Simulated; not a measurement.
# Sn4Pd2La2, HSE06: a self-consistent calculation at fixed positions

Program: an electronic-structure code (development build), plane waves with its own PAW datasets. The cell is a known structure type with other elements put in, at an estimated volume. It was generated, and needn't be a real material.

## Input

Lengths are in Å, energies in eV and positions fractional. Keys for the starting density, mixing and convergence are left out.

```yaml
crystal:
  lattice:
    - [4.435222, 0.0, 0.0]
    - [0.0, 4.435222, 0.0]
    - [0.0, 0.0, 9.692859]
  atoms:
    - { symbol: Sn, position: [0.75, 0.25, 0.5] }
    - { symbol: Sn, position: [0.25, 0.75, 0.5] }
    - { symbol: Pd, position: [0.75, 0.25, 0.0] }
    - { symbol: Pd, position: [0.25, 0.75, 0.0] }
    - { symbol: La, position: [0.25, 0.25, 0.2546] }
    - { symbol: La, position: [0.75, 0.75, 0.7454] }
    - { symbol: Sn, position: [0.25, 0.25, 0.6545] }
    - { symbol: Sn, position: [0.75, 0.75, 0.3455] }
kpoints:
  mp_grid: { grid: [3, 3, 1], shift: [0, 0, 0] }
magnetization:
  spin_polarized: false
scf:
  occupations: { method: fermi_dirac }
hamiltonian:
  pseudopotentials: { kind: paw }
  xc: hse06
basis:
  ecutwfc: 420
```

## Result

The hybrid ran on the mesh above. Its free energy and density were then corrected to a 4×4×2 mesh, by adding the change that a PBE run showed between the two meshes.

- Free energy: -50571.2826 eV per cell, -6321.4103 eV per atom (its zero depends on the PAW datasets)
- Valence electrons: 114
- k-points at the start of the run: 3
- Spin: not polarised

Electrons near each atom are the smooth valence density's integral over a sphere (radii in Å: Sn 1.40, Pd 1.40, La 1.40). The spheres may overlap, only waves up to 11 Å⁻¹ are summed, and the values aren't ionic charges.

| Atom | Electrons |
|---|---|
| Sn 1 | 12.75 |
| Sn 2 | 12.75 |
| Pd 3 | 17.07 |
| Pd 4 | 17.07 |
| La 5 | 8.23 |
| La 6 | 8.23 |
| Sn 7 | 12.64 |
| Sn 8 | 12.64 |

Long-wave Fourier components of the smooth valence density, as its integral over the cell times exp(-iG·r), in electrons:

| h k l | d, Å | Re | Im |
|---|---|---|---|
| 0 0 1 | 9.693 | -7.11 | 0.00 |
| 0 0 2 | 4.846 | 30.4 | 0.00 |
| 0 1 1 | 4.033 | 4.79 | 0.00 |
| 0 1 -1 | 4.033 | -4.79 | 0.00 |
| 1 0 1 | 4.033 | 4.79 | 0.00 |
| 1 0 -1 | 4.033 | -4.79 | 0.00 |
| 0 1 2 | 3.272 | -15.6 | 0.00 |
| 0 1 -2 | 3.272 | 15.6 | 0.00 |
| 1 0 2 | 3.272 | -15.6 | 0.00 |
| 1 0 -2 | 3.272 | 15.6 | 0.00 |
| 0 0 3 | 3.231 | 25.3 | 0.00 |
| 1 1 0 | 3.136 | 15.6 | 0.00 |
| 1 -1 0 | 3.136 | -15.6 | 0.00 |
| 1 1 1 | 2.984 | 16.4 | 0.00 |

This state isn't known to be the ground state.
